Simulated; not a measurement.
# CH4, PBE: a self-consistent calculation at fixed positions

Program: an electronic-structure code (development build), plane waves with its own PAW datasets. The system is an isolated atom, molecule or cluster in a periodic box.

## Input

Lengths are in Å, energies in eV and positions fractional. Keys for the starting density, mixing and convergence are left out.

```yaml
crystal:
  lattice:
    - [11.153889, 0.0, 0.0]
    - [0.0, 11.374247, 0.0]
    - [0.0, 0.0, 11.314985]
  atoms:
    - { symbol: C, position: [0.495892945, 0.501917249, 0.507517014] }
    - { symbol: H, position: [0.457233608, 0.488482802, 0.428948252] }
    - { symbol: H, position: [0.534109422, 0.426713349, 0.548095379] }
    - { symbol: H, position: [0.435143568, 0.541797999, 0.571051748] }
    - { symbol: H, position: [0.564856432, 0.573286651, 0.490750587] }
kpoints:
  mp_grid: { grid: [1, 1, 1], shift: [0.0, 0.0, 0.0] }
magnetization:
  spin_polarized: false
scf:
  occupations: { method: fermi_dirac }
  lower_state_search: "off"
hamiltonian:
  pseudopotentials: { kind: paw }
  xc: pbe
basis:
  ecutwfc: 420
```

## Result

- Free energy: -315.4437 eV per cell, -63.0887 eV per atom (its zero depends on the PAW datasets)
- Energy extrapolated to zero smearing: -315.4437 eV per cell
- Valence electrons: 8
- k-points at the start of the run: 1
- Spin: not polarised

Electrons near each atom are the smooth valence density's integral over a sphere (radii in Å: C 1.06, H 0.66). The spheres may overlap, only waves up to 11 Å⁻¹ are summed, and the values aren't ionic charges.

| Atom | Electrons |
|---|---|
| C 1 | 4.69 |
| H 2 | 0.99 |
| H 3 | 0.91 |
| H 4 | 0.88 |
| H 5 | 0.82 |

Long-wave Fourier components of the smooth valence density, as its integral over the cell times exp(-iG·r), in electrons:

| h k l | d, Å | Re | Im |
|---|---|---|---|
| 0 1 0 | 11.374 | -7.51 | 0.23 |
| 0 0 1 | 11.315 | -7.50 | 0.41 |
| 1 0 0 | 11.154 | -7.51 | -0.15 |
| 0 1 1 | 8.022 | 7.05 | -0.58 |
| 0 1 -1 | 8.022 | 7.03 | 0.15 |
| 1 1 0 | 7.964 | 7.05 | 0.00 |
| 1 -1 0 | 7.964 | 7.05 | 0.36 |
| 1 0 1 | 7.943 | 7.07 | -0.28 |
| 1 0 -1 | 7.943 | 7.02 | 0.48 |
| 1 1 1 | 6.512 | -6.64 | 0.45 |
| 1 1 -1 | 6.512 | -6.58 | -0.37 |
| 1 -1 1 | 6.512 | -6.64 | -0.04 |
| 1 -1 -1 | 6.512 | -6.62 | -0.57 |
| 0 2 0 | 5.687 | 6.21 | -0.39 |

This state isn't known to be the ground state.
